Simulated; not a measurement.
# Cl6Cs2Nb2, PBE: a self-consistent calculation at fixed positions

Program: an electronic-structure code (development build), plane waves with its own PAW datasets. The cell is a known structure type with other elements put in, then strained and with its atoms displaced. It was generated, and needn't be a real material.

## Input

Lengths are in Å, energies in eV and positions fractional. Keys for the starting density, mixing and convergence are left out.

```yaml
crystal:
  lattice:
    - [3.516325, 6.253936, 0.007498]
    - [-3.57031, 6.285104, -0.003888]
    - [0.009487, 0.001737, 5.963515]
  atoms:
    - { symbol: Cl, position: [0.1627, 0.167767, 0.24497] }
    - { symbol: Cl, position: [0.840239, 0.318096, 0.769975] }
    - { symbol: Cl, position: [0.692655, 0.154899, 0.250646] }
    - { symbol: Cl, position: [0.842301, 0.829363, 0.746735] }
    - { symbol: Cl, position: [0.14542, 0.686913, 0.239304] }
    - { symbol: Cl, position: [0.317478, 0.840536, 0.748584] }
    - { symbol: Cs, position: [0.332848, 0.328823, 0.74277] }
    - { symbol: Cs, position: [0.664116, 0.674295, 0.264408] }
    - { symbol: Nb, position: [0.013367, 0.006079, 0.996422] }
    - { symbol: Nb, position: [0.004189, 0.006065, 0.504252] }
kpoints:
  mp_grid: { grid: [3, 3, 3], shift: [0.0, 0.5, 0.0] }
magnetization:
  spin_polarized: false
scf:
  occupations: { method: fermi_dirac }
  lower_state_search: "off"
hamiltonian:
  pseudopotentials: { kind: paw }
  xc: pbe
basis:
  ecutwfc: 420
```

## Result

- Free energy: -26935.3391 eV per cell, -2693.5339 eV per atom (its zero depends on the PAW datasets)
- Energy extrapolated to zero smearing: -26935.1343 eV per cell
- Valence electrons: 86
- k-points at the start of the run: 14
- Spin: not polarised

Electrons near each atom are the smooth valence density's integral over a sphere (radii in Å: Cl 1.28, Cs 1.40, Nb 1.40). The spheres may overlap, only waves up to 11 Å⁻¹ are summed, and the values aren't ionic charges.

| Atom | Electrons |
|---|---|
| Cl 1 | 6.33 |
| Cl 2 | 6.37 |
| Cl 3 | 6.34 |
| Cl 4 | 6.27 |
| Cl 5 | 6.32 |
| Cl 6 | 6.39 |
| Cs 7 | 6.69 |
| Cs 8 | 6.69 |
| Nb 9 | 11.61 |
| Nb 10 | 11.51 |

Long-wave Fourier components of the smooth valence density, as its integral over the cell times exp(-iG·r), in electrons:

| h k l | d, Å | Re | Im |
|---|---|---|---|
| 1 1 0 | 6.269 | 21.9 | -1.91 |
| 0 1 0 | 6.192 | 23.2 | -0.52 |
| 1 0 0 | 6.146 | 23.7 | -0.89 |
| 0 0 1 | 5.963 | 0.24 | 0.53 |
| 1 1 1 | 4.322 | 0.26 | -0.20 |
| 1 1 -1 | 4.320 | 1.25 | -1.38 |
| 0 1 -1 | 4.301 | -0.99 | -0.77 |
| 0 1 1 | 4.290 | 0.80 | -0.67 |
| 1 0 1 | 4.287 | 2.19 | -0.66 |
| 1 0 -1 | 4.274 | -0.35 | -0.66 |
| 1 2 0 | 3.614 | 15.6 | -2.42 |
| 2 1 0 | 3.586 | 15.5 | -1.09 |
| 1 -1 0 | 3.543 | 15.6 | -0.45 |
| 2 2 0 | 3.135 | 0.97 | -2.75 |

This state isn't known to be the ground state.
